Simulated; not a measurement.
# Se4Ag2In2, HSE06: a self-consistent calculation at fixed positions

Program: an electronic-structure code (development build), plane waves with its own PAW datasets. The cell matches entry 1509408 of the Crystallography Open Database, at 0.977 times its volume per atom.

## Input

Lengths are in Å, energies in eV and positions fractional. Keys for the starting density, mixing and convergence are left out.

```yaml
crystal:
  lattice:
    - [0.0, 6.045382, 0.0]
    - [6.045382, 0.0, 0.0]
    - [3.022691, 3.022691, -5.775464]
  atoms:
    - { symbol: Se, position: [0.375, 0.385, 0.75] }
    - { symbol: Se, position: [0.615, 0.125, 0.25] }
    - { symbol: Se, position: [0.875, 0.865, 0.75] }
    - { symbol: Se, position: [0.135, 0.625, 0.25] }
    - { symbol: Ag, position: [0.0, 0.0, 0.0] }
    - { symbol: Ag, position: [0.75, 0.25, 0.5] }
    - { symbol: In, position: [0.5, 0.5, 0.0] }
    - { symbol: In, position: [0.25, 0.75, 0.5] }
kpoints:
  mp_grid: { grid: [2, 2, 2], shift: [0, 0, 0] }
magnetization:
  spin_polarized: false
scf:
  occupations: { method: fermi_dirac }
hamiltonian:
  pseudopotentials: { kind: paw }
  xc: hse06
basis:
  ecutwfc: 420
```

## Result

The hybrid ran on the mesh above. Its free energy and density were then corrected to a 4×4×3 mesh, by adding the change that a PBE run showed between the two meshes.

- Free energy: -48277.2779 eV per cell, -6034.6597 eV per atom (its zero depends on the PAW datasets)
- Valence electrons: 128
- k-points at the start of the run: 4
- Spin: not polarised

Electrons near each atom are the smooth valence density's integral over a sphere (radii in Å: Se 1.40, Ag 1.40, In 1.40). The spheres may overlap, only waves up to 11 Å⁻¹ are summed, and the values aren't ionic charges.

| Atom | Electrons |
|---|---|
| Se 1 | 15.20 |
| Se 2 | 15.20 |
| Se 3 | 15.20 |
| Se 4 | 15.20 |
| Ag 5 | 18.14 |
| Ag 6 | 18.14 |
| In 7 | 11.58 |
| In 8 | 11.58 |

Long-wave Fourier components of the smooth valence density, as its integral over the cell times exp(-iG·r), in electrons:

| h k l | d, Å | Re | Im |
|---|---|---|---|
| 0 1 0 | 5.356 | 4.75 | -4.75 |
| 0 1 1 | 5.356 | 4.75 | 4.75 |
| 1 0 0 | 5.356 | 4.75 | 4.75 |
| 1 0 1 | 5.356 | 4.75 | -4.75 |
| 1 1 0 | 3.436 | 44.4 | 47.3 |
| 1 1 2 | 3.436 | 44.4 | -47.3 |
| 1 -1 1 | 3.436 | 44.4 | 47.3 |
| 1 -1 -1 | 3.436 | 44.4 | -47.3 |
| 0 1 2 | 3.248 | 6.46 | -6.46 |
| 0 1 -1 | 3.248 | 6.46 | 6.46 |
| 1 0 2 | 3.248 | 6.46 | 6.46 |
| 1 0 -1 | 3.248 | 6.46 | -6.46 |
| 0 2 1 | 3.023 | -2.95 | 0.00 |
| 2 0 1 | 3.023 | -2.95 | 0.00 |

This state isn't known to be the ground state.
